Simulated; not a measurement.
# PrSi2Au2, PBE +U: a self-consistent calculation at fixed positions

Program: an electronic-structure code (development build), plane waves with its own PAW datasets. The cell is strained, with displaced atoms. It was generated, and needn't be a real material.

## Input

Lengths are in Å, energies in eV and positions fractional. Keys for the starting density, mixing and convergence are left out.

```yaml
crystal:
  lattice:
    - [0.013145, 4.530146, -0.005227]
    - [4.392228, 0.013145, 0.029111]
    - [2.168218, 2.277834, -5.17453]
  atoms:
    - { symbol: Pr, position: [0.977702, 0.969804, 0.027515], spin: 2.0 }
    - { symbol: Si, position: [0.398356, 0.339849, 0.218264], spin: 0.0 }
    - { symbol: Si, position: [0.604916, 0.637472, 0.77905], spin: 0.0 }
    - { symbol: Au, position: [0.730478, 0.245677, 0.493664], spin: 0.0 }
    - { symbol: Au, position: [0.273539, 0.750128, 0.511747], spin: 0.0 }
kpoints:
  mp_grid: { grid: [4, 5, 4], shift: [0.5, 0.5, 0.5] }
magnetization:
  spin_polarized: true
scf:
  occupations: { method: fermi_dirac, width: 0.0877 }
hamiltonian:
  pseudopotentials: { kind: paw }
  xc: pbe
  hubbard:
    projectors: all-electron-ortho-atomic
    sites: [{ species: Pr, l: f, u_eff: 5.03 }]
basis:
  ecutwfc: 420
```

## Result

- Free energy: -34506.8150 eV per cell, -6901.3630 eV per atom (its zero depends on the PAW datasets)
- Energy extrapolated to zero smearing: -34506.7964 eV per cell
- Valence electrons: 59
- k-points at the start of the run: 40
- Spin: collinear
- Total spin moment of the cell: about 2.0 μB

Electrons near each atom are the smooth valence density's integral over a sphere (radii in Å: Pr 1.40, Si 1.40, Au 1.40). The spheres may overlap, only waves up to 11 Å⁻¹ are summed, and the values aren't ionic charges. The spin moments are the program's own, from other spheres that don't overlap.

| Atom | Electrons | Spin moment, μB |
|---|---|---|
| Pr 1 | 10.30 | 2.02 |
| Si 2 | 3.44 | -0.01 |
| Si 3 | 3.43 | -0.01 |
| Au 4 | 17.92 | 0.00 |
| Au 5 | 17.93 | 0.00 |

Eigenvalues of the Hubbard occupation matrices (spin up; spin down):

- Pr 1 4f: 0.00 0.01 0.01 0.01 0.02 1.00 1.00; 0.00 0.00 0.00 0.01 0.01 0.01 0.01

Long-wave Fourier components of the smooth valence density, as its integral over the cell times exp(-iG·r), in electrons:

| h k l | d, Å | Re | Im |
|---|---|---|---|
| 0 0 1 | 5.186 | -21.6 | -1.08 |
| 1 0 1 | 4.155 | 10.4 | -0.42 |
| 1 0 0 | 4.148 | 0.66 | 1.21 |
| 0 1 0 | 4.064 | 5.69 | 1.32 |
| 0 1 1 | 4.025 | 2.16 | -0.14 |
| 1 1 1 | 3.163 | -15.8 | 1.50 |
| 1 -1 0 | 3.144 | -16.1 | 0.14 |
| 1 0 2 | 2.752 | 0.19 | -0.76 |
| 1 0 -1 | 2.745 | 6.87 | 1.49 |
| 0 1 -1 | 2.734 | 6.38 | 1.80 |
| 1 1 0 | 2.710 | 25.4 | 1.52 |
| 1 -1 1 | 2.702 | 25.2 | -1.91 |
| 0 1 2 | 2.699 | 7.61 | -0.77 |
| 1 1 2 | 2.691 | 25.5 | -0.71 |

A later search on this cell and these settings reached a lower state, so the state above isn't the ground state. An open f shell has many self-consistent states, and a run often ends in a higher one.
